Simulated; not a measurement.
# Sc2Fe4, r2SCAN: a self-consistent calculation at fixed positions

Program: an electronic-structure code (development build), plane waves with its own PAW datasets. The cell matches entry 1523284 of the Crystallography Open Database, at 1.045 times its volume per atom.

## Input

Lengths are in Å, energies in eV and positions fractional. Keys for the starting density, mixing and convergence are left out.

```yaml
crystal:
  lattice:
    - [0.0, 3.571444, 3.571444]
    - [3.571444, 0.0, 3.571444]
    - [3.571444, 3.571444, 0.0]
  atoms:
    - { symbol: Sc, position: [0.0, 0.0, 0.0] }
    - { symbol: Sc, position: [0.25, 0.25, 0.25] }
    - { symbol: Fe, position: [0.625, 0.625, 0.625] }
    - { symbol: Fe, position: [0.125, 0.625, 0.625] }
    - { symbol: Fe, position: [0.625, 0.625, 0.125] }
    - { symbol: Fe, position: [0.625, 0.125, 0.625] }
kpoints:
  mp_grid: { grid: [5, 5, 5], shift: [0.0, 0.0, 0.0] }
magnetization:
  spin_polarized: false
scf:
  occupations: { method: gaussian, width: 0.0172 }
  lower_state_search: "off"
hamiltonian:
  pseudopotentials: { kind: paw }
  xc: r2scan
basis:
  ecutwfc: 500
```

## Result

- Free energy: -22222.3804 eV per cell, -3703.7301 eV per atom (its zero depends on the PAW datasets)
- Energy extrapolated to zero smearing: -22222.3783 eV per cell
- Valence electrons: 86
- k-points at the start of the run: 10
- Spin: not polarised

Electrons near each atom are the smooth valence density's integral over a sphere (radii in Å: Sc 1.40, Fe 1.40). The spheres may overlap, only waves up to 11 Å⁻¹ are summed, and the values aren't ionic charges.

| Atom | Electrons |
|---|---|
| Sc 1 | 9.52 |
| Sc 2 | 9.52 |
| Fe 3 | 15.80 |
| Fe 4 | 15.80 |
| Fe 5 | 15.80 |
| Fe 6 | 15.80 |

Long-wave Fourier components of the smooth valence density, as its integral over the cell times exp(-iG·r), in electrons:

| h k l | d, Å | Re | Im |
|---|---|---|---|
| 0 1 0 | 4.124 | -10.9 | 10.9 |
| 1 0 0 | 4.124 | -10.9 | 10.9 |
| 1 1 1 | 4.124 | -10.9 | -10.9 |
| 0 0 1 | 4.124 | -10.9 | 10.9 |
| 1 1 2 | 2.525 | 10.6 | 0.00 |
| 1 -1 0 | 2.525 | 10.6 | 0.00 |
| 0 1 -1 | 2.525 | 10.6 | 0.00 |
| 1 0 -1 | 2.525 | 10.6 | 0.00 |
| 1 2 1 | 2.525 | 10.6 | 0.00 |
| 2 1 1 | 2.525 | 10.6 | 0.00 |
| 0 2 1 | 2.154 | 17.1 | 17.1 |
| 1 2 2 | 2.154 | 17.1 | -17.1 |
| 2 0 1 | 2.154 | 17.1 | 17.1 |
| 2 1 2 | 2.154 | 17.1 | -17.1 |

This state isn't known to be the ground state.
